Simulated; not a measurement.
# Ir2B2Ba, r2SCAN: a self-consistent calculation at fixed positions

Program: an electronic-structure code (development build), plane waves with its own PAW datasets. The cell is a slab in vacuum. It was generated, and needn't be a real material.

## Input

Lengths are in Å, energies in eV and positions fractional. Keys for the starting density, mixing and convergence are left out.

```yaml
crystal:
  lattice:
    - [3.921031, 0.0, 0.0]
    - [1.926192, -6.117355, 0.0]
    - [0.0, 0.0, 15.139929]
  atoms:
    - { symbol: Ir, position: [0.588877, 0.687462, 0.170882] }
    - { symbol: Ir, position: [0.239406, 0.523334, 0.051624] }
    - { symbol: B, position: [0.298483, 0.44239, 0.235312] }
    - { symbol: B, position: [0.607432, 0.754144, 0.045223] }
    - { symbol: Ba, position: [0.015915, 0.044724, 0.127159] }
kpoints:
  mp_grid: { grid: [5, 3, 1], shift: [0.0, 0.5, 0.0] }
magnetization:
  spin_polarized: false
scf:
  occupations: { method: gaussian, width: 0.0186 }
  lower_state_search: "off"
hamiltonian:
  pseudopotentials: { kind: paw }
  xc: r2scan
basis:
  ecutwfc: 500
```

## Result

- Free energy: -30166.7651 eV per cell, -6033.3530 eV per atom (its zero depends on the PAW datasets)
- Energy extrapolated to zero smearing: -30166.7649 eV per cell
- Valence electrons: 50
- k-points at the start of the run: 8
- Spin: not polarised

Electrons near each atom are the smooth valence density's integral over a sphere (radii in Å: Ir 1.40, B 1.15, Ba 1.40). The spheres may overlap, only waves up to 11 Å⁻¹ are summed, and the values aren't ionic charges.

| Atom | Electrons |
|---|---|
| Ir 1 | 16.06 |
| Ir 2 | 15.68 |
| B 3 | 2.05 |
| B 4 | 2.74 |
| Ba 5 | 7.45 |

Long-wave Fourier components of the smooth valence density, as its integral over the cell times exp(-iG·r), in electrons:

| h k l | d, Å | Re | Im |
|---|---|---|---|
| 0 0 1 | 15.140 | 33.3 | -30.4 |
| 0 0 2 | 7.570 | 3.37 | -32.4 |
| 0 1 0 | 6.117 | -15.5 | 15.5 |
| 0 1 1 | 5.672 | -0.77 | 16.2 |
| 0 1 -1 | 5.672 | -22.5 | 2.56 |
| 0 0 3 | 5.047 | -9.99 | -14.5 |
| 0 1 2 | 4.758 | 5.12 | 4.41 |
| 0 1 -2 | 4.758 | -17.1 | -9.43 |
| 0 1 3 | 3.893 | -3.44 | -3.06 |
| 0 1 -3 | 3.893 | -6.86 | -12.6 |
| 0 0 4 | 3.785 | -4.51 | -1.40 |
| 1 0 0 | 3.740 | -6.63 | -6.65 |
| 1 1 0 | 3.728 | 2.20 | -1.35 |
| 1 0 1 | 3.631 | -2.30 | -1.42 |

This state isn't known to be the ground state.
